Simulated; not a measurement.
# Sr3As3Na3, ωPBEh: a self-consistent calculation at fixed positions

Program: an electronic-structure code (development build), plane waves with its own PAW datasets. The cell is strained, with displaced atoms. It was generated, and needn't be a real material.

## Input

Lengths are in Å, energies in eV and positions fractional. Keys for the starting density, mixing and convergence are left out.

```yaml
crystal:
  lattice:
    - [3.706816, 6.393729, 0.132383]
    - [-3.860968, 6.482729, -0.040606]
    - [0.10131, 0.031032, 4.506148]
  atoms:
    - { symbol: Sr, position: [0.589071, 0.426627, 0.445073] }
    - { symbol: Sr, position: [0.439711, 0.995051, 0.489921] }
    - { symbol: Sr, position: [0.974999, 0.582679, 0.551008] }
    - { symbol: As, position: [0.008267, 0.015953, 0.542275] }
    - { symbol: As, position: [0.311831, 0.347437, 0.989542] }
    - { symbol: As, position: [0.682583, 0.68236, 0.027091] }
    - { symbol: Na, position: [0.244601, 0.760173, 0.966508] }
    - { symbol: Na, position: [0.717375, 0.054394, 0.916198] }
    - { symbol: Na, position: [0.023362, 0.177753, 0.026728] }
kpoints:
  mp_grid: { grid: [2, 2, 2], shift: [0, 0, 0] }
magnetization:
  spin_polarized: false
scf:
  occupations: { method: gaussian, width: 0.1349 }
hamiltonian:
  pseudopotentials: { kind: paw }
  xc: wpbeh
basis:
  ecutwfc: 420
```

## Result

The hybrid ran on the mesh above. Its free energy and density were then corrected to a 3×3×4 mesh, by adding the change that a PBE run showed between the two meshes.

- Free energy: -29676.7830 eV per cell, -3297.4203 eV per atom (its zero depends on the PAW datasets)
- Valence electrons: 102
- k-points at the start of the run: 8
- Spin: not polarised

Electrons near each atom are the smooth valence density's integral over a sphere (radii in Å: Sr 1.40, As 1.40, Na 1.40). The spheres may overlap, only waves up to 11 Å⁻¹ are summed, and the values aren't ionic charges.

| Atom | Electrons |
|---|---|
| Sr 1 | 8.06 |
| Sr 2 | 8.08 |
| Sr 3 | 8.09 |
| As 4 | 14.20 |
| As 5 | 14.15 |
| As 6 | 14.23 |
| Na 7 | 8.42 |
| Na 8 | 8.53 |
| Na 9 | 8.55 |

Long-wave Fourier components of the smooth valence density, as the integral over the cell of the density times exp(-iG·r), in electrons:

| h k l | d, Å | Re | Im |
|---|---|---|---|
| 0 1 0 | 6.589 | 5.78 | -1.38 |
| 1 0 0 | 6.451 | 3.26 | 0.24 |
| 1 1 0 | 6.436 | 1.91 | -1.90 |
| 0 0 1 | 4.502 | 15.2 | 5.57 |
| 1 -1 0 | 3.780 | 21.0 | 3.93 |
| 1 0 1 | 3.775 | -8.76 | 2.23 |
| 0 1 -1 | 3.774 | -8.92 | -6.03 |
| 1 2 0 | 3.771 | 26.0 | -7.29 |
| 1 1 1 | 3.715 | -17.1 | 5.16 |
| 2 1 0 | 3.694 | 21.6 | -9.66 |
| 1 1 -1 | 3.664 | -2.42 | 0.67 |
| 0 1 1 | 3.663 | -9.43 | 6.31 |
| 1 0 -1 | 3.614 | -10.6 | -8.57 |
| 0 2 0 | 3.295 | 4.86 | -9.08 |

This state isn't known to be the ground state.
